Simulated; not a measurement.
# K2H2F4, PBE: a self-consistent calculation at fixed positions

Program: an electronic-structure code (development build), plane waves with its own PAW datasets. The cell matches entry 1010380 of the Crystallography Open Database, at 1.019 times its volume per atom.

## Input

Lengths are in Å, energies in eV and positions fractional. Keys for the starting density, mixing and convergence are left out.

```yaml
crystal:
  lattice:
    - [-2.853084, 2.853084, 3.42672]
    - [2.853084, -2.853084, 3.42672]
    - [2.853084, 2.853084, -3.42672]
  atoms:
    - { symbol: K, position: [0.0, 0.0, 0.0] }
    - { symbol: K, position: [0.5, 0.5, 0.0] }
    - { symbol: H, position: [0.5, 0.0, 0.5] }
    - { symbol: H, position: [0.0, 0.5, 0.5] }
    - { symbol: F, position: [0.6408, 0.1408, 0.7816] }
    - { symbol: F, position: [0.1408, 0.3592, 0.5] }
    - { symbol: F, position: [0.3592, 0.8592, 0.2184] }
    - { symbol: F, position: [0.8592, 0.6408, 0.5] }
kpoints:
  mp_grid: { grid: [4, 4, 5], shift: [0.5, 0.5, 0.5] }
magnetization:
  spin_polarized: false
scf:
  occupations: { method: fermi_dirac }
  lower_state_search: "off"
hamiltonian:
  pseudopotentials: { kind: paw }
  xc: pbe
basis:
  ecutwfc: 420
```

## Result

- Free energy: -6344.7768 eV per cell, -793.0971 eV per atom (its zero depends on the PAW datasets)
- Energy extrapolated to zero smearing: -6344.7768 eV per cell
- Valence electrons: 48
- k-points at the start of the run: 26
- Spin: not polarised

Electrons near each atom are the smooth valence density's integral over a sphere (radii in Å: K 1.40, H 0.66, F 0.96). The spheres may overlap, only waves up to 11 Å⁻¹ are summed, and the values aren't ionic charges.

| Atom | Electrons |
|---|---|
| K 1 | 8.19 |
| K 2 | 8.19 |
| H 3 | 0.93 |
| H 4 | 0.93 |
| F 5 | 6.82 |
| F 6 | 6.82 |
| F 7 | 6.82 |
| F 8 | 6.82 |

Long-wave Fourier components of the smooth valence density, as its integral over the cell times exp(-iG·r), in electrons:

| h k l | d, Å | Re | Im |
|---|---|---|---|
| 0 0 1 | 4.035 | 1.40 | 0.00 |
| 1 -1 0 | 4.035 | 1.40 | 0.00 |
| 1 1 -1 | 3.427 | 36.1 | 0.00 |
| 1 -1 1 | 2.853 | 6.35 | 0.00 |
| 1 -1 -1 | 2.853 | 6.35 | 0.00 |
| 0 2 -1 | 2.612 | -0.03 | 0.00 |
| 1 1 0 | 2.612 | -0.03 | 0.00 |
| 1 1 -2 | 2.612 | -0.03 | 0.00 |
| 2 0 -1 | 2.612 | -0.03 | 0.00 |
| 0 1 1 | 2.392 | 14.5 | 0.00 |
| 0 1 -2 | 2.392 | -14.5 | 0.00 |
| 1 0 1 | 2.392 | -14.5 | 0.00 |
| 1 0 -2 | 2.392 | 14.5 | 0.00 |
| 1 -2 1 | 2.392 | 14.5 | 0.00 |

This state isn't known to be the ground state.
